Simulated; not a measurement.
# BaMn2O3, r2SCAN: a self-consistent calculation at fixed positions

Program: an electronic-structure code (development build), plane waves with its own PAW datasets. The cell matches entry 2002227 of the Crystallography Open Database, at 0.960 times its volume per atom.

## Input

Lengths are in Å, energies in eV and positions fractional. Keys for the starting density, mixing and convergence are left out.

```yaml
crystal:
  lattice:
    - [-5.40940085, 2.1628725, 1.75200071]
    - [5.40940085, -2.1628725, 1.75200071]
    - [5.40940085, 2.1628725, -1.75200071]
  atoms:
    - { symbol: Ba, position: [0.5, 0.5, 0.0] }
    - { symbol: Mn, position: [0.5, 0.1883, 0.6883] }
    - { symbol: Mn, position: [0.5, 0.8117, 0.3117] }
    - { symbol: O, position: [0.0, 0.203, 0.203] }
    - { symbol: O, position: [0.0, 0.797, 0.797] }
    - { symbol: O, position: [0.5, 0.0, 0.5] }
kpoints:
  mp_grid: { grid: [7, 5, 5], shift: [0.0, 0.5, 0.5] }
magnetization:
  spin_polarized: true
scf:
  occupations: { method: fermi_dirac }
hamiltonian:
  pseudopotentials: { kind: paw }
  xc: r2scan
basis:
  ecutwfc: 500
```

## Result

- Free energy: -15483.7037 eV per cell, -2580.6173 eV per atom (its zero depends on the PAW datasets)
- Energy extrapolated to zero smearing: -15483.7031 eV per cell
- Valence electrons: 58
- k-points at the start of the run: 88 (the crystal's symmetry wasn't imposed)
- Spin: collinear
- Total spin moment of the cell: about 0.0 μB

Electrons near each atom are the smooth valence density's integral over a sphere (radii in Å: Ba 1.40, Mn 1.40, O 0.95). The spheres may overlap, only waves up to 11 Å⁻¹ are summed, and the values aren't ionic charges. The spin moments are the program's own, from other spheres that don't overlap.

| Atom | Electrons | Spin moment, μB |
|---|---|---|
| Ba 1 | 7.44 | 0.00 |
| Mn 2 | 14.39 | 3.94 |
| Mn 3 | 14.39 | -3.94 |
| O 4 | 5.73 | -0.03 |
| O 5 | 5.73 | 0.03 |
| O 6 | 5.71 | 0.00 |

Long-wave Fourier components of the smooth valence density, as its integral over the cell times exp(-iG·r), in electrons:

| h k l | d, Å | Re | Im |
|---|---|---|---|
| 1 -1 -1 | 5.409 | -15.4 | 0.00 |
| 0 0 1 | 4.017 | -5.94 | 0.00 |
| 1 -1 0 | 4.017 | -5.94 | 0.00 |
| 0 1 0 | 3.333 | 11.9 | 0.00 |
| 1 0 -1 | 3.333 | 11.9 | 0.00 |
| 2 -2 -1 | 2.770 | 9.99 | 0.00 |
| 1 -1 -2 | 2.770 | 9.99 | 0.00 |
| 0 1 -1 | 2.723 | -18.1 | 0.00 |
| 1 0 0 | 2.723 | -18.1 | 0.00 |
| 2 -2 -2 | 2.705 | 10.7 | 0.00 |
| 1 -2 -1 | 2.513 | -21.5 | 0.00 |
| 2 -1 -2 | 2.513 | -21.5 | 0.00 |
| 0 1 1 | 2.432 | 0.54 | 0.00 |
| 1 0 -2 | 2.432 | 0.54 | 0.00 |

This state isn't known to be the ground state.
